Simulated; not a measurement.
# GdSb, r2SCAN +U with spin-orbit coupling: a self-consistent calculation at fixed positions

Program: an electronic-structure code (development build), plane waves with its own PAW datasets. The cell is a known structure type with other elements put in, at an estimated volume, with no exact symmetry. It was generated, and needn't be a real material.

## Input

Lengths are in Å, energies in eV and positions fractional. Keys for the starting density, mixing and convergence are left out.

```yaml
crystal:
  lattice:
    - [0.0, 3.13544815, 3.13544815]
    - [3.13544815, 0.0, 3.13544815]
    - [3.13544815, 3.13544815, 0.0]
  atoms:
    - { symbol: Gd, position: [0.007382048, 0.00262872, 0.003632084] }
    - { symbol: Sb, position: [0.489355293, 0.495190588, 0.511870114] }
kpoints:
  mp_grid: { grid: [5, 5, 5], shift: [0.0, 0.0, 0.0] }
magnetization:
  noncollinear: true
  spin_orbit: true
scf:
  occupations: { method: fermi_dirac }
hamiltonian:
  pseudopotentials: { kind: paw_fr }
  xc: r2scan
  hubbard:
    projectors: all-electron-ortho-atomic
    sites: [{ species: Gd, l: f, u_eff: 4.72 }]
    double_counting: amf
basis:
  ecutwfc: 500
```

## Result

- Free energy: -15817.7512 eV per cell, -7908.8756 eV per atom (its zero depends on the PAW datasets)
- Energy extrapolated to zero smearing: -15817.6990 eV per cell
- Valence electrons: 33
- k-points at the start of the run: 63
- Spin: spinor wavefunctions, with every site's spin moment under 0.01 μB

Electrons near each atom are the smooth valence density's integral over a sphere (radii in Å: Gd 1.40, Sb 1.40). The spheres may overlap, only waves up to 11 Å⁻¹ are summed, and the values aren't ionic charges.

| Atom | Electrons |
|---|---|
| Gd 1 | 15.83 |
| Sb 2 | 13.29 |

Eigenvalues of the Hubbard occupation matrices (spin and orbital together):

- Gd 1 4f: 0.00 0.00 0.00 0.00 0.00 0.00 0.82 0.82 0.99 0.99 0.99 0.99 1.00 1.00

Long-wave Fourier components of the smooth valence density, as the integral over the cell of the density times exp(-iG·r), in electrons:

| h k l | d, Å | Re | Im |
|---|---|---|---|
| 0 0 1 | 3.620 | 1.83 | 0.49 |
| 0 1 0 | 3.620 | 1.80 | -0.51 |
| 1 0 0 | 3.620 | 1.81 | -1.25 |
| 1 1 1 | 3.620 | 1.76 | -1.27 |
| 0 1 1 | 3.135 | 20.2 | -0.84 |
| 1 0 1 | 3.135 | 20.1 | -0.82 |
| 1 1 0 | 3.135 | 20.1 | 0.22 |
| 0 1 -1 | 2.217 | 14.2 | 0.74 |
| 1 0 -1 | 2.217 | 14.2 | 0.74 |
| 1 1 2 | 2.217 | 14.2 | -1.18 |
| 1 -1 0 | 2.217 | 14.3 | 0.01 |
| 1 2 1 | 2.217 | 14.2 | -0.44 |
| 2 1 1 | 2.217 | 14.2 | -0.43 |
| 0 1 2 | 1.891 | 0.75 | 0.26 |

A later search on this cell and these settings reached a state 2031 meV per atom lower, so the state above isn't the ground state.
